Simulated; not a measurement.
# Li2S2O5F2, a composed functional: a self-consistent calculation at fixed positions

Program: an electronic-structure code (development build), plane waves with its own PAW datasets. The cell is a crystal's, with a point defect. It was generated, and needn't be a real material.

## Input

Lengths are in Å, energies in eV and positions fractional. Keys for the starting density, mixing and convergence are left out.

```yaml
crystal:
  lattice:
    - [4.321246, 3.766079, 0.034724]
    - [4.288663, -3.729563, 0.080926]
    - [-0.06744, 0.030195, -4.950653]
  atoms:
    - { symbol: Li, position: [0.195176, 0.806346, 0.997579] }
    - { symbol: Li, position: [0.805312, 0.193589, 0.004384] }
    - { symbol: S, position: [0.294252, 0.287336, 0.726063] }
    - { symbol: S, position: [0.707976, 0.709784, 0.273585] }
    - { symbol: O, position: [0.527263, 0.212405, 0.776246] }
    - { symbol: O, position: [0.788611, 0.467465, 0.219455] }
    - { symbol: O, position: [0.466786, 0.78316, 0.21886] }
    - { symbol: F, position: [0.272682, 0.272916, 0.416706] }
    - { symbol: F, position: [0.723245, 0.7276, 0.582352] }
    - { symbol: O, position: [0.129253, 0.126039, 0.831254] }
    - { symbol: O, position: [0.865164, 0.869129, 0.167192] }
kpoints:
  mp_grid: { grid: [3, 3, 4], shift: [0.0, 0.5, 0.5] }
magnetization:
  spin_polarized: false
scf:
  occupations: { method: fermi_dirac }
  lower_state_search: "off"
hamiltonian:
  pseudopotentials: { kind: paw }
  xc: { exchange: r2scan, correlation: pbe }
basis:
  ecutwfc: 500
```

## Result

- Free energy: -6685.5117 eV per cell, -607.7738 eV per atom (its zero depends on the PAW datasets)
- Energy extrapolated to zero smearing: -6685.5117 eV per cell
- Valence electrons: 62
- k-points at the start of the run: 18
- Spin: not polarised

Electrons near each atom are the smooth valence density's integral over a sphere (radii in Å: Li 1.40, S 1.32, O 0.95, F 0.96). The spheres may overlap, only waves up to 11 Å⁻¹ are summed, and the values aren't ionic charges.

| Atom | Electrons |
|---|---|
| Li 1 | 3.06 |
| Li 2 | 3.48 |
| S 3 | 9.14 |
| S 4 | 10.66 |
| O 5 | 6.15 |
| O 6 | 6.09 |
| O 7 | 6.08 |
| F 8 | 6.90 |
| F 9 | 6.90 |
| O 10 | 5.95 |
| O 11 | 6.00 |

Long-wave Fourier components of the smooth valence density, as its integral over the cell times exp(-iG·r), in electrons:

| h k l | d, Å | Re | Im |
|---|---|---|---|
| 1 0 0 | 5.677 | -4.79 | 5.20 |
| 0 1 0 | 5.628 | 2.39 | -1.24 |
| 0 0 1 | 4.949 | 0.80 | -5.21 |
| 1 1 0 | 4.304 | -14.9 | -5.35 |
| 0 1 -1 | 3.767 | -9.13 | -5.03 |
| 1 -1 0 | 3.748 | 18.8 | -4.27 |
| 1 0 -1 | 3.746 | -4.64 | 2.21 |
| 1 0 1 | 3.715 | 14.5 | -0.24 |
| 0 1 1 | 3.667 | 20.7 | 4.98 |
| 1 1 -1 | 3.292 | 20.2 | -1.02 |
| 1 1 1 | 3.205 | 6.49 | -0.87 |
| 1 -1 1 | 3.006 | -5.16 | 1.29 |
| 1 -1 -1 | 2.970 | -13.5 | -2.82 |
| 2 0 0 | 2.839 | -12.8 | 2.09 |

This state isn't known to be the ground state.
